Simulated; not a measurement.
# Ti3O4F3P, r2SCAN: a self-consistent calculation at fixed positions

Program: an electronic-structure code (development build), plane waves with its own PAW datasets. The cell is a known structure type with other elements put in, at an estimated volume. It was generated, and needn't be a real material.

## Input

Lengths are in Å, energies in eV and positions fractional. Keys for the starting density, mixing and convergence are left out.

```yaml
crystal:
  lattice:
    - [5.52122877, 3.18767986, 1.45433928]
    - [-5.52122877, 3.18767986, 1.45433928]
    - [0.0, -6.3753688, 1.45433928]
  atoms:
    - { symbol: Ti, position: [0.6333, 0.6295, 0.2732] }
    - { symbol: Ti, position: [0.2732, 0.6333, 0.6295] }
    - { symbol: Ti, position: [0.6295, 0.2732, 0.6333] }
    - { symbol: O, position: [0.183, 0.181, 0.978] }
    - { symbol: O, position: [0.978, 0.183, 0.181] }
    - { symbol: O, position: [0.181, 0.978, 0.183] }
    - { symbol: F, position: [0.363, 0.488, 0.824] }
    - { symbol: F, position: [0.824, 0.363, 0.488] }
    - { symbol: F, position: [0.488, 0.824, 0.363] }
    - { symbol: O, position: [0.648, 0.648, 0.648] }
    - { symbol: P, position: [0.0, 0.0, 0.0] }
kpoints:
  mp_grid: { grid: [5, 5, 5], shift: [0.5, 0.5, 0.5] }
magnetization:
  spin_polarized: false
scf:
  occupations: { method: fermi_dirac }
  lower_state_search: "off"
hamiltonian:
  pseudopotentials: { kind: paw }
  xc: r2scan
basis:
  ecutwfc: 500
```

## Result

- Free energy: -12979.1195 eV per cell, -1179.9200 eV per atom (its zero depends on the PAW datasets)
- Energy extrapolated to zero smearing: -12978.8741 eV per cell
- Valence electrons: 86
- k-points at the start of the run: 23
- Spin: not polarised

Electrons near each atom are the smooth valence density's integral over a sphere (radii in Å: Ti 1.40, O 0.95, F 0.96, P 1.39). The spheres may overlap, only waves up to 11 Å⁻¹ are summed, and the values aren't ionic charges.

| Atom | Electrons |
|---|---|
| Ti 1 | 10.86 |
| Ti 2 | 10.86 |
| Ti 3 | 10.86 |
| O 4 | 6.14 |
| O 5 | 6.14 |
| O 6 | 6.14 |
| F 7 | 6.76 |
| F 8 | 6.76 |
| F 9 | 6.76 |
| O 10 | 5.96 |
| P 11 | 12.46 |

Long-wave Fourier components of the smooth valence density, as its integral over the cell times exp(-iG·r), in electrons:

| h k l | d, Å | Re | Im |
|---|---|---|---|
| 0 1 -1 | 5.521 | 10.1 | 8.04 |
| 1 0 -1 | 5.521 | 10.1 | -8.04 |
| 1 -1 0 | 5.521 | 10.1 | 8.04 |
| 0 0 1 | 3.969 | -11.5 | -0.18 |
| 0 1 0 | 3.969 | -11.5 | -0.18 |
| 1 0 0 | 3.969 | -11.5 | -0.18 |
| 1 1 -1 | 3.223 | 19.5 | -6.30 |
| 1 -1 1 | 3.223 | 19.5 | -6.30 |
| 1 -1 -1 | 3.223 | 19.5 | 6.30 |
| 1 1 -2 | 3.188 | -7.46 | 17.6 |
| 1 -2 1 | 3.188 | -7.46 | 17.6 |
| 2 -1 -1 | 3.188 | -7.46 | -17.6 |
| 0 1 -2 | 2.783 | 8.82 | -11.7 |
| 1 0 -2 | 2.783 | 8.39 | 4.66 |

This state isn't known to be the ground state.
